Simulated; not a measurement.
# VC, a composed functional: a self-consistent calculation at fixed positions

Program: an electronic-structure code (development build), plane waves with its own PAW datasets. The cell matches entry 9008764 of the Crystallography Open Database, at 1.092 times its volume per atom.

## Input

Lengths are in Å, energies in eV and positions fractional. Keys for the starting density, mixing and convergence are left out.

```yaml
crystal:
  lattice:
    - [0.0, 2.153525, 2.153525]
    - [2.153525, 0.0, 2.153525]
    - [2.153525, 2.153525, 0.0]
  atoms:
    - { symbol: V, position: [0.0, 0.0, 0.0], spin: 2.0 }
    - { symbol: C, position: [0.5, 0.5, 0.5], spin: 0.0 }
kpoints:
  mp_grid: { grid: [7, 7, 7], shift: [0, 0, 0] }
magnetization:
  spin_polarized: true
scf:
  occupations: { method: fermi_dirac }
hamiltonian:
  pseudopotentials: { kind: paw }
  xc:
    exchange: pbe
    correlation: pbe
    exx: { coeff: 0.211, omega: 0.206 }
basis:
  ecutwfc: 420
```

## Result

- Free energy: -3162.7729 eV per cell, -1581.3864 eV per atom (its zero depends on the PAW datasets)
- Energy extrapolated to zero smearing: -3162.7538 eV per cell
- Valence electrons: 17
- k-points at the start of the run: 20
- Spin: collinear
- Total spin moment of the cell: about 0.1 μB

Electrons near each atom are the smooth valence density's integral over a sphere (radii in Å: V 1.40, C 1.06). The spheres may overlap, only waves up to 11 Å⁻¹ are summed, and the values aren't ionic charges. The spin moments are the program's own, from other spheres that don't overlap.

| Atom | Electrons | Spin moment, μB |
|---|---|---|
| V 1 | 12.62 | 0.08 |
| C 2 | 3.86 | -0.01 |

Long-wave Fourier components of the smooth valence density, as its integral over the cell times exp(-iG·r), in electrons:

| h k l | d, Å | Re | Im |
|---|---|---|---|
| 0 0 1 | 2.487 | 5.21 | 0.00 |
| 0 1 0 | 2.487 | 5.21 | 0.00 |
| 1 0 0 | 2.487 | 5.21 | 0.00 |
| 1 1 1 | 2.487 | 5.21 | 0.00 |
| 0 1 1 | 2.154 | 7.50 | 0.00 |
| 1 0 1 | 2.154 | 7.50 | 0.00 |
| 1 1 0 | 2.154 | 7.50 | 0.00 |
| 0 1 -1 | 1.523 | 4.24 | 0.00 |
| 1 0 -1 | 1.523 | 4.24 | 0.00 |
| 1 1 2 | 1.523 | 4.24 | 0.00 |
| 1 2 1 | 1.523 | 4.24 | 0.00 |
| 1 -1 0 | 1.523 | 4.24 | 0.00 |
| 2 1 1 | 1.523 | 4.24 | 0.00 |
| 0 1 2 | 1.299 | 2.58 | 0.00 |

This state isn't known to be the ground state.
